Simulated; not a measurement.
# F6NiPt, PBE +U: a self-consistent calculation at fixed positions

Program: an electronic-structure code (development build), plane waves with its own PAW datasets. The cell is a crystal's, with a point defect. It was generated, and needn't be a real material.

## Input

Lengths are in Å, energies in eV and positions fractional. Keys for the starting density, mixing and convergence are left out.

```yaml
crystal:
  lattice:
    - [4.980405, -0.111963, 0.027701]
    - [-2.587165, 4.465423, -0.062117]
    - [-2.496902, 1.474244, 4.657176]
  atoms:
    - { symbol: F, position: [0.507935, 0.505725, 0.49461], spin: 0.0 }
    - { symbol: Ni, position: [0.206911, 0.092199, 0.723275], spin: 2.0 }
    - { symbol: F, position: [0.874005, 0.365977, 0.765502], spin: 0.0 }
    - { symbol: F, position: [0.646123, 0.74614, 0.756341], spin: 0.0 }
    - { symbol: F, position: [0.737811, 0.880815, 0.271576], spin: 0.0 }
    - { symbol: F, position: [0.123061, 0.639663, 0.217713], spin: 0.0 }
    - { symbol: F, position: [0.412312, 0.21087, 0.308156], spin: 0.0 }
    - { symbol: Pt, position: [0.025642, 0.030209, 0.043777], spin: 0.0 }
kpoints:
  mp_grid: { grid: [5, 4, 4], shift: [0.0, 0.0, 0.0] }
magnetization:
  spin_polarized: true
scf:
  occupations: { method: tetrahedron }
hamiltonian:
  pseudopotentials: { kind: paw }
  xc: pbe
  hubbard:
    projectors: all-electron-ortho-atomic
    sites: [{ species: Ni, l: d, u_eff: 1.57 }]
total_charge: 1
basis:
  ecutwfc: 420
```

## Result

- Free energy: -23203.4162 eV per cell, -2900.4270 eV per atom (its zero depends on the PAW datasets)
- Valence electrons: 77
- k-points at the start of the run: 42
- Spin: collinear
- Total spin moment of the cell: about 3.0 μB

Electrons near each atom are the smooth valence density's integral over a sphere (radii in Å: F 0.96, Ni 1.38, Pt 1.40). The spheres may overlap, only waves up to 11 Å⁻¹ are summed, and the values aren't ionic charges. The spin moments are the program's own, from other spheres that don't overlap.

| Atom | Electrons | Spin moment, μB |
|---|---|---|
| F 1 | 6.45 | 0.55 |
| Ni 2 | 17.01 | 1.26 |
| F 3 | 6.58 | 0.14 |
| F 4 | 6.53 | 0.11 |
| F 5 | 6.58 | -0.02 |
| F 6 | 6.54 | 0.20 |
| F 7 | 6.61 | 0.23 |
| Pt 8 | 17.30 | 0.32 |

Eigenvalues of the Hubbard occupation matrices (spin up; spin down):

- Ni 2 3d: 0.88 0.99 1.00 1.00 1.00; 0.10 0.56 0.92 0.96 0.99

Long-wave Fourier components of the smooth valence density, as its integral over the cell times exp(-iG·r), in electrons:

| h k l | d, Å | Re | Im |
|---|---|---|---|
| 0 0 1 | 4.686 | 3.78 | 5.61 |
| 0 1 0 | 4.230 | 17.4 | -6.04 |
| 1 -1 -1 | 4.191 | -2.45 | -3.29 |
| 1 0 0 | 4.069 | 10.2 | -8.39 |
| 1 -1 0 | 3.774 | 27.8 | -7.16 |
| 0 1 1 | 3.697 | 22.0 | 3.99 |
| 1 0 -1 | 3.642 | 16.4 | -2.15 |
| 0 1 -1 | 2.777 | 2.66 | -1.89 |
| 1 -1 -2 | 2.724 | 6.33 | 9.54 |
| 1 0 1 | 2.707 | 19.4 | 2.71 |
| 1 -2 -1 | 2.580 | -5.05 | -1.44 |
| 2 -1 -1 | 2.488 | -6.47 | 3.70 |
| 1 1 0 | 2.482 | -0.80 | -11.5 |
| 1 -1 1 | 2.394 | 3.81 | 8.74 |

This state isn't known to be the ground state.
